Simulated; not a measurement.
# Co2N4C2, a composed functional: a self-consistent calculation at fixed positions

Program: an electronic-structure code (development build), plane waves with its own PAW datasets. The cell is strained, with displaced atoms. It was generated, and needn't be a real material.

## Input

Lengths are in Å, energies in eV and positions fractional. Keys for the starting density, mixing and convergence are left out.

```yaml
crystal:
  lattice:
    - [1.518009, 2.785604, 0.019669]
    - [-1.645493, 2.859207, 0.09195]
    - [-0.211248, 0.188344, 9.393034]
  atoms:
    - { symbol: Co, position: [0.018425, 0.001953, 0.495866] }
    - { symbol: Co, position: [0.017871, 0.008221, 0.006325] }
    - { symbol: "N", position: [0.655259, 0.692108, 0.375777] }
    - { symbol: "N", position: [0.317432, 0.341699, 0.883679] }
    - { symbol: "N", position: [0.645552, 0.706047, 0.114216] }
    - { symbol: "N", position: [0.333384, 0.321703, 0.628753] }
    - { symbol: C, position: [0.629193, 0.68097, 0.246725] }
    - { symbol: C, position: [0.351537, 0.361528, 0.745722] }
kpoints:
  mp_grid: { grid: [5, 5, 1], shift: [0, 0, 0] }
magnetization:
  spin_polarized: false
scf:
  occupations: { method: fermi_dirac }
hamiltonian:
  pseudopotentials: { kind: paw }
  xc: { exchange: pbe, correlation: pbe, exx: { coeff: 0.146 } }
basis:
  ecutwfc: 420
```

## Result

The hybrid ran on the mesh above. Its free energy and density were then corrected to a 7×6×2 mesh, by adding the change that a PBE run showed between the two meshes.

- Free energy: -12283.2788 eV per cell, -1535.4098 eV per atom (its zero depends on the PAW datasets)
- Valence electrons: 62
- k-points at the start of the run: 13
- Spin: not polarised

Electrons near each atom are the smooth valence density's integral over a sphere (radii in Å: Co 1.39, N 1.02, C 1.06). The spheres may overlap, only waves up to 11 Å⁻¹ are summed, and the values aren't ionic charges.

| Atom | Electrons |
|---|---|
| Co 1 | 16.43 |
| Co 2 | 16.66 |
| N 3 | 5.35 |
| N 4 | 5.18 |
| N 5 | 5.34 |
| N 6 | 5.56 |
| C 7 | 5.20 |
| C 8 | 5.40 |

Long-wave Fourier components of the smooth valence density, as the integral over the cell of the density times exp(-iG·r), in electrons:

| h k l | d, Å | Re | Im |
|---|---|---|---|
| 0 0 1 | 9.381 | 0.45 | -0.92 |
| 0 0 2 | 4.690 | 24.3 | -0.62 |
| 0 0 3 | 3.127 | 1.12 | -2.81 |
| 1 1 0 | 2.819 | 15.5 | -3.27 |
| 0 1 0 | 2.809 | 16.9 | 0.01 |
| 0 1 1 | 2.735 | 10.9 | -2.20 |
| 1 1 1 | 2.728 | -11.1 | -0.88 |
| 1 0 0 | 2.705 | 14.7 | -3.39 |
| 1 1 -1 | 2.671 | 10.4 | 0.03 |
| 0 1 -1 | 2.649 | -10.9 | 1.79 |
| 1 0 -1 | 2.612 | -9.80 | 0.04 |
| 1 0 1 | 2.586 | 9.51 | -0.20 |
| 0 1 2 | 2.474 | 23.8 | -1.40 |
| 1 1 2 | 2.458 | 22.8 | -3.64 |

This state isn't known to be the ground state. Spin polarisation was switched off, and a magnetic state may lie much lower.
